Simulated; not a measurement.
# Te6Na2Ni2, r2SCAN: a self-consistent calculation at fixed positions

Program: an electronic-structure code (development build), plane waves with its own PAW datasets. The cell is a known structure type with other elements put in, at an estimated volume. It was generated, and needn't be a real material.

## Input

Lengths are in Å, energies in eV and positions fractional. Keys for the starting density, mixing and convergence are left out.

```yaml
crystal:
  lattice:
    - [3.866774, 0.0, 0.0]
    - [1.933387, -6.426158, 0.0]
    - [0.0, 0.0, -9.457728]
  atoms:
    - { symbol: Te, position: [0.9251, 0.1498, 0.75] }
    - { symbol: Te, position: [0.0749, 0.8502, 0.25] }
    - { symbol: Te, position: [0.6245, 0.751, 0.9431] }
    - { symbol: Te, position: [0.3755, 0.249, 0.4431] }
    - { symbol: Te, position: [0.3755, 0.249, 0.0569] }
    - { symbol: Te, position: [0.6245, 0.751, 0.5569] }
    - { symbol: Na, position: [0.2558, 0.4884, 0.75] }
    - { symbol: Na, position: [0.7442, 0.5116, 0.25] }
    - { symbol: Ni, position: [0.0, 0.0, 0.0] }
    - { symbol: Ni, position: [0.0, 0.0, 0.5] }
kpoints:
  mp_grid: { grid: [5, 3, 2], shift: [0.5, 0.0, 0.0] }
magnetization:
  spin_polarized: false
scf:
  occupations: { method: gaussian, width: 0.0257 }
  lower_state_search: "off"
hamiltonian:
  pseudopotentials: { kind: paw }
  xc: r2scan
basis:
  ecutwfc: 500
```

## Result

- Free energy: -56639.3351 eV per cell, -5663.9335 eV per atom (its zero depends on the PAW datasets)
- Energy extrapolated to zero smearing: -56639.3341 eV per cell
- Valence electrons: 150
- k-points at the start of the run: 16
- Spin: not polarised

Electrons near each atom are the smooth valence density's integral over a sphere (radii in Å: Te 1.40, Na 1.40, Ni 1.38). The spheres may overlap, only waves up to 11 Å⁻¹ are summed, and the values aren't ionic charges.

| Atom | Electrons |
|---|---|
| Te 1 | 14.11 |
| Te 2 | 14.11 |
| Te 3 | 14.12 |
| Te 4 | 14.12 |
| Te 5 | 14.12 |
| Te 6 | 14.12 |
| Na 7 | 8.37 |
| Na 8 | 8.37 |
| Ni 9 | 17.87 |
| Ni 10 | 17.87 |

Long-wave Fourier components of the smooth valence density, as its integral over the cell times exp(-iG·r), in electrons:

| h k l | d, Å | Re | Im |
|---|---|---|---|
| 0 1 0 | 6.426 | 34.0 | 0.00 |
| 0 1 1 | 5.315 | 4.08 | 0.00 |
| 0 1 -1 | 5.315 | -4.08 | 0.00 |
| 0 0 2 | 4.729 | 29.2 | 0.00 |
| 0 1 2 | 3.809 | 31.3 | 0.00 |
| 0 1 -2 | 3.809 | 31.3 | 0.00 |
| 1 0 0 | 3.703 | 17.5 | 0.00 |
| 1 1 0 | 3.703 | 17.4 | 0.00 |
| 1 0 1 | 3.448 | -5.91 | 0.00 |
| 1 0 -1 | 3.448 | 5.91 | 0.00 |
| 1 1 1 | 3.448 | 5.92 | 0.00 |
| 1 1 -1 | 3.448 | -5.92 | 0.00 |
| 0 2 0 | 3.213 | -4.30 | 0.00 |
| 0 2 1 | 3.042 | 15.7 | 0.00 |

This state isn't known to be the ground state.
